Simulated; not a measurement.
# AlNa3Se6, PBE: a self-consistent calculation at fixed positions

Program: an electronic-structure code (development build), plane waves with its own PAW datasets. The cell is a known structure type with other elements put in, then strained and with its atoms displaced. It was generated, and needn't be a real material.

## Input

Lengths are in Å, energies in eV and positions fractional. Keys for the starting density, mixing and convergence are left out.

```yaml
crystal:
  lattice:
    - [0.022355, 6.719391, 0.001371]
    - [3.34206, -3.347538, 4.764817]
    - [3.366373, 3.369914, -4.766203]
  atoms:
    - { symbol: Al, position: [0.997651, 0.001274, 0.999204] }
    - { symbol: Na, position: [0.497438, 0.492664, 0.501694] }
    - { symbol: Na, position: [0.73626, 0.25374, 0.757382] }
    - { symbol: Na, position: [0.248135, 0.759417, 0.272301] }
    - { symbol: Se, position: [0.210511, 0.211381, 0.787336] }
    - { symbol: Se, position: [0.775264, 0.778093, 0.22989] }
    - { symbol: Se, position: [0.207804, 0.232376, 0.233132] }
    - { symbol: Se, position: [0.7884, 0.761041, 0.755537] }
    - { symbol: Se, position: [0.79475, 0.237536, 0.222523] }
    - { symbol: Se, position: [0.20966, 0.76457, 0.776759] }
kpoints:
  mp_grid: { grid: [4, 4, 4], shift: [0.0, 0.0, 0.5] }
magnetization:
  spin_polarized: false
scf:
  occupations: { method: fermi_dirac }
  lower_state_search: "off"
hamiltonian:
  pseudopotentials: { kind: paw }
  xc: pbe
basis:
  ecutwfc: 420
```

## Result

- Free energy: -37808.9090 eV per cell, -3780.8909 eV per atom (its zero depends on the PAW datasets)
- Energy extrapolated to zero smearing: -37808.8084 eV per cell
- Valence electrons: 126
- k-points at the start of the run: 32
- Spin: not polarised

Electrons near each atom are the smooth valence density's integral over a sphere (radii in Å: Al 1.40, Na 1.40, Se 1.40). The spheres may overlap, only waves up to 11 Å⁻¹ are summed, and the values aren't ionic charges.

| Atom | Electrons |
|---|---|
| Al 1 | 4.81 |
| Na 2 | 8.63 |
| Na 3 | 8.14 |
| Na 4 | 8.16 |
| Se 5 | 15.21 |
| Se 6 | 15.10 |
| Se 7 | 15.13 |
| Se 8 | 15.10 |
| Se 9 | 15.15 |
| Se 10 | 15.11 |

Long-wave Fourier components of the smooth valence density, as its integral over the cell times exp(-iG·r), in electrons:

| h k l | d, Å | Re | Im |
|---|---|---|---|
| 1 0 0 | 5.493 | 13.5 | 0.13 |
| 1 -1 1 | 5.491 | 11.8 | 0.30 |
| 0 0 1 | 5.487 | 4.92 | -0.03 |
| 0 1 0 | 5.485 | 4.93 | -0.12 |
| 0 1 -1 | 4.766 | 23.1 | -3.21 |
| 1 0 1 | 4.763 | 22.5 | -1.03 |
| 1 -1 0 | 4.732 | 22.5 | -1.32 |
| 1 -1 2 | 3.369 | 0.95 | -1.00 |
| 1 1 0 | 3.369 | 1.28 | -2.31 |
| 2 -1 1 | 3.360 | 3.22 | 0.16 |
| 1 0 -1 | 3.359 | 1.77 | -0.17 |
| 1 -2 1 | 3.357 | 0.74 | 1.70 |
| 0 1 1 | 3.354 | -0.67 | -3.30 |
| 1 1 -1 | 2.873 | -4.60 | -2.22 |

This state isn't known to be the ground state.
